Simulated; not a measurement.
# TaH, r2SCAN: a self-consistent calculation at fixed positions

Program: an electronic-structure code (development build), plane waves with its own PAW datasets. The cell is a known structure type with other elements put in, at an estimated volume. It was generated, and needn't be a real material.

## Input

Lengths are in Å, energies in eV and positions fractional. Keys for the starting density, mixing and convergence are left out.

```yaml
crystal:
  lattice:
    - [2.877174, 0.0, 0.0]
    - [0.0, 2.877174, 0.0]
    - [0.0, 0.0, 2.877174]
  atoms:
    - { symbol: Ta, position: [0.5, 0.5, 0.5] }
    - { symbol: H, position: [0.0, 0.0, 0.0] }
kpoints:
  mp_grid: { grid: [6, 6, 6], shift: [0.5, 0.5, 0.5] }
magnetization:
  spin_polarized: false
scf:
  occupations: { method: fermi_dirac }
  lower_state_search: "off"
hamiltonian:
  pseudopotentials: { kind: paw }
  xc: r2scan
basis:
  ecutwfc: 500
```

## Result

- Free energy: -9958.7904 eV per cell, -4979.3952 eV per atom (its zero depends on the PAW datasets)
- Energy extrapolated to zero smearing: -9958.7692 eV per cell
- Valence electrons: 14
- k-points at the start of the run: 10
- Spin: not polarised

Electrons near each atom are the smooth valence density's integral over a sphere (radii in Å: Ta 1.40, H 0.66). The spheres may overlap, only waves up to 11 Å⁻¹ are summed, and the values aren't ionic charges.

| Atom | Electrons |
|---|---|
| Ta 1 | 11.19 |
| H 2 | 0.55 |

Long-wave Fourier components of the smooth valence density, as its integral over the cell times exp(-iG·r), in electrons:

| h k l | d, Å | Re | Im |
|---|---|---|---|
| 0 0 1 | 2.877 | -5.63 | 0.00 |
| 0 1 0 | 2.877 | -5.63 | 0.00 |
| 1 0 0 | 2.877 | -5.63 | 0.00 |
| 0 1 1 | 2.034 | 3.94 | 0.00 |
| 0 1 -1 | 2.034 | 3.94 | 0.00 |
| 1 0 1 | 2.034 | 3.94 | 0.00 |
| 1 0 -1 | 2.034 | 3.94 | 0.00 |
| 1 1 0 | 2.034 | 3.94 | 0.00 |
| 1 -1 0 | 2.034 | 3.94 | 0.00 |
| 1 1 1 | 1.661 | -1.87 | 0.00 |
| 1 1 -1 | 1.661 | -1.87 | 0.00 |
| 1 -1 1 | 1.661 | -1.87 | 0.00 |
| 1 -1 -1 | 1.661 | -1.87 | 0.00 |
| 0 0 2 | 1.439 | 1.74 | 0.00 |

This state isn't known to be the ground state.
